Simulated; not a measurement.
# Au4S8Na4, PBE: a self-consistent calculation at fixed positions

Program: an electronic-structure code (development build), plane waves with its own PAW datasets. The cell is a known structure type with other elements put in, then strained and with its atoms displaced. It was generated, and needn't be a real material.

## Input

Lengths are in Å, energies in eV and positions fractional. Keys for the starting density, mixing and convergence are left out.

```yaml
crystal:
  lattice:
    - [6.781762, -0.074067, 0.011063]
    - [-0.08872, 8.030349, 0.034516]
    - [-1.703227, 0.045455, 6.246969]
  atoms:
    - { symbol: Au, position: [0.244257, 0.652651, 0.044801] }
    - { symbol: Au, position: [0.780103, 0.137726, 0.476096] }
    - { symbol: Au, position: [0.778568, 0.327732, 0.024013] }
    - { symbol: Au, position: [0.213691, 0.847098, 0.537292] }
    - { symbol: S, position: [0.455494, 0.844614, 0.283522] }
    - { symbol: S, position: [0.566676, 0.324543, 0.274796] }
    - { symbol: S, position: [0.557106, 0.182306, 0.768268] }
    - { symbol: S, position: [0.416773, 0.643744, 0.727885] }
    - { symbol: Na, position: [0.268576, 0.371424, 0.511977] }
    - { symbol: Na, position: [0.726208, 0.829565, 0.058725] }
    - { symbol: Na, position: [0.708513, 0.629203, 0.487147] }
    - { symbol: Na, position: [0.250508, 0.127942, 0.963631] }
    - { symbol: S, position: [0.986763, 0.581845, 0.205355] }
    - { symbol: S, position: [0.043766, 0.056277, 0.289731] }
    - { symbol: S, position: [0.058846, 0.43397, 0.786336] }
    - { symbol: S, position: [0.010044, 0.936184, 0.701944] }
kpoints:
  mp_grid: { grid: [3, 3, 3], shift: [0.0, 0.5, 0.5] }
magnetization:
  spin_polarized: false
scf:
  occupations: { method: fermi_dirac }
  lower_state_search: "off"
hamiltonian:
  pseudopotentials: { kind: paw }
  xc: pbe
basis:
  ecutwfc: 420
```

## Result

- Free energy: -65763.9668 eV per cell, -4110.2479 eV per atom (its zero depends on the PAW datasets)
- Energy extrapolated to zero smearing: -65763.9408 eV per cell
- Valence electrons: 160
- k-points at the start of the run: 14
- Spin: not polarised

Electrons near each atom are the smooth valence density's integral over a sphere (radii in Å: Au 1.40, S 1.32, Na 1.40). The spheres may overlap, only waves up to 11 Å⁻¹ are summed, and the values aren't ionic charges.

| Atom | Electrons |
|---|---|
| Au 1 | 17.89 |
| Au 2 | 17.88 |
| Au 3 | 17.86 |
| Au 4 | 18.20 |
| S 5 | 5.33 |
| S 6 | 5.41 |
| S 7 | 5.33 |
| S 8 | 5.34 |
| Na 9 | 8.38 |
| Na 10 | 8.29 |
| Na 11 | 8.31 |
| Na 12 | 8.35 |
| S 13 | 5.34 |
| S 14 | 5.26 |
| S 15 | 5.13 |
| S 16 | 5.63 |

Long-wave Fourier components of the smooth valence density, as its integral over the cell times exp(-iG·r), in electrons:

| h k l | d, Å | Re | Im |
|---|---|---|---|
| 0 1 0 | 8.029 | 1.21 | 0.91 |
| 1 0 0 | 6.545 | 7.35 | -3.64 |
| 0 0 1 | 6.250 | -3.03 | -6.80 |
| 1 0 -1 | 5.258 | -11.9 | -0.22 |
| 1 -1 0 | 5.121 | -28.0 | 3.25 |
| 1 1 0 | 5.027 | 36.2 | 0.23 |
| 0 1 1 | 4.952 | -16.6 | 0.12 |
| 0 1 -1 | 4.911 | -21.2 | -4.49 |
| 1 -1 -1 | 4.445 | -14.8 | -3.89 |
| 1 1 -1 | 4.354 | -10.1 | -1.89 |
| 1 0 1 | 4.025 | 10.9 | 0.55 |
| 0 2 0 | 4.014 | -21.9 | -3.59 |
| 1 -1 1 | 3.607 | -8.04 | 4.02 |
| 1 1 1 | 3.589 | -10.1 | -3.46 |

This state isn't known to be the ground state.
